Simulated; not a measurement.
# Mg4La2, PBEsol: a self-consistent calculation at fixed positions

Program: an electronic-structure code (development build), plane waves with its own PAW datasets. The cell is a known structure type with other elements put in, then strained and with its atoms displaced. It was generated, and needn't be a real material.

## Input

Lengths are in Å, energies in eV and positions fractional. Keys for the starting density, mixing and convergence are left out.

```yaml
crystal:
  lattice:
    - [0.031107, 4.411316, 4.292471]
    - [4.450633, -0.024873, 4.34845]
    - [4.566957, 4.58362, -0.141197]
  atoms:
    - { symbol: Mg, position: [0.681861, 0.643137, 0.565091] }
    - { symbol: Mg, position: [0.108362, 0.608752, 0.61692] }
    - { symbol: Mg, position: [0.630142, 0.628862, 0.124787] }
    - { symbol: Mg, position: [0.646818, 0.1304, 0.604994] }
    - { symbol: La, position: [0.988112, 0.018319, 0.003552] }
    - { symbol: La, position: [0.268515, 0.228312, 0.23658] }
kpoints:
  mp_grid: { grid: [4, 4, 4], shift: [0.0, 0.0, 0.0] }
magnetization:
  spin_polarized: false
scf:
  occupations: { method: gaussian, width: 0.2974 }
  lower_state_search: "off"
hamiltonian:
  pseudopotentials: { kind: paw }
  xc: pbesol
basis:
  ecutwfc: 420
```

## Result

- Free energy: -19971.0407 eV per cell, -3328.5068 eV per atom (its zero depends on the PAW datasets)
- Energy extrapolated to zero smearing: -19970.8853 eV per cell
- Valence electrons: 62
- k-points at the start of the run: 36
- Spin: not polarised

Electrons near each atom are the smooth valence density's integral over a sphere (radii in Å: Mg 1.40, La 1.40). The spheres may overlap, only waves up to 11 Å⁻¹ are summed, and the values aren't ionic charges.

| Atom | Electrons |
|---|---|
| Mg 1 | 8.92 |
| Mg 2 | 8.90 |
| Mg 3 | 8.88 |
| Mg 4 | 8.88 |
| La 5 | 8.18 |
| La 6 | 8.17 |

Long-wave Fourier components of the smooth valence density, as its integral over the cell times exp(-iG·r), in electrons:

| h k l | d, Å | Re | Im |
|---|---|---|---|
| 0 0 1 | 5.319 | -6.89 | 0.67 |
| 0 1 0 | 5.140 | -3.69 | 3.90 |
| 1 1 1 | 5.098 | -3.85 | -6.63 |
| 1 0 0 | 5.054 | -1.46 | 8.82 |
| 1 0 1 | 4.505 | -0.97 | 0.47 |
| 0 1 1 | 4.491 | 2.98 | -2.06 |
| 1 1 0 | 4.387 | -4.54 | 0.22 |
| 1 1 2 | 3.233 | 8.64 | 1.62 |
| 0 1 -1 | 3.214 | 7.91 | -1.87 |
| 1 0 -1 | 3.167 | 6.30 | -7.33 |
| 1 -1 0 | 3.131 | 7.99 | -1.31 |
| 1 2 1 | 3.110 | 7.79 | 4.28 |
| 2 1 1 | 3.076 | 9.20 | -1.34 |
| 1 0 2 | 2.772 | 11.3 | 14.2 |

This state isn't known to be the ground state.
